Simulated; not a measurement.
# Te2Ta2K2, PBE with spin-orbit coupling: a self-consistent calculation at fixed positions

Program: an electronic-structure code (development build), plane waves with its own PAW datasets. The cell is a known structure type with other elements put in, then strained and with its atoms displaced. It was generated, and needn't be a real material.

## Input

Lengths are in Å, energies in eV and positions fractional. Keys for the starting density, mixing and convergence are left out.

```yaml
crystal:
  lattice:
    - [4.914199, -0.070889, -0.018194]
    - [-0.070889, 4.947817, 0.062916]
    - [-0.029015, 0.100335, 7.886458]
  atoms:
    - { symbol: Te, position: [0.234794, 0.282408, 0.219627] }
    - { symbol: Te, position: [0.679615, 0.690287, 0.800009] }
    - { symbol: Ta, position: [0.704729, 0.269463, 0.955252] }
    - { symbol: Ta, position: [0.302291, 0.71167, 0.981774] }
    - { symbol: K, position: [0.211225, 0.263512, 0.645803] }
    - { symbol: K, position: [0.742335, 0.773514, 0.358744] }
kpoints:
  mp_grid: { grid: [4, 4, 3], shift: [0.0, 0.0, 0.0] }
magnetization:
  noncollinear: true
  spin_orbit: true
scf:
  occupations: { method: cold, width: 0.0246 }
hamiltonian:
  pseudopotentials: { kind: paw_fr }
  xc: pbe
basis:
  ecutwfc: 420
```

## Result

- Free energy: -36946.8206 eV per cell, -6157.8034 eV per atom (its zero depends on the PAW datasets)
- Energy extrapolated to zero smearing: -36946.8207 eV per cell
- Valence electrons: 76
- k-points at the start of the run: 26
- Spin: spinor wavefunctions, with every site's spin moment under 0.01 μB

Electrons near each atom are the smooth valence density's integral over a sphere (radii in Å: Te 1.40, Ta 1.40, K 1.40). The spheres may overlap, only waves up to 11 Å⁻¹ are summed, and the values aren't ionic charges.

| Atom | Electrons |
|---|---|
| Te 1 | 14.12 |
| Te 2 | 14.60 |
| Ta 3 | 11.15 |
| Ta 4 | 11.23 |
| K 5 | 7.89 |
| K 6 | 7.84 |

Long-wave Fourier components of the smooth valence density, as its integral over the cell times exp(-iG·r), in electrons:

| h k l | d, Å | Re | Im |
|---|---|---|---|
| 0 0 1 | 7.884 | 20.2 | 4.26 |
| 0 1 0 | 4.945 | -10.5 | -0.98 |
| 1 0 0 | 4.913 | -9.02 | -0.91 |
| 0 1 1 | 4.238 | -15.9 | -2.30 |
| 1 0 -1 | 4.182 | 5.82 | 6.19 |
| 1 0 1 | 4.157 | -20.7 | -4.89 |
| 0 1 -1 | 4.142 | 5.17 | 4.71 |
| 0 0 2 | 3.942 | -7.52 | 9.09 |
| 1 -1 0 | 3.536 | 18.5 | 8.00 |
| 1 1 0 | 3.436 | -13.8 | -6.35 |
| 1 -1 -1 | 3.255 | -15.9 | 2.63 |
| 1 -1 1 | 3.199 | -11.5 | -2.26 |
| 1 1 1 | 3.165 | 24.7 | 4.45 |
| 1 1 -1 | 3.135 | 7.23 | -7.24 |

A later search on this cell and these settings reached a state 1.5 meV per atom lower, so the state above isn't the ground state.
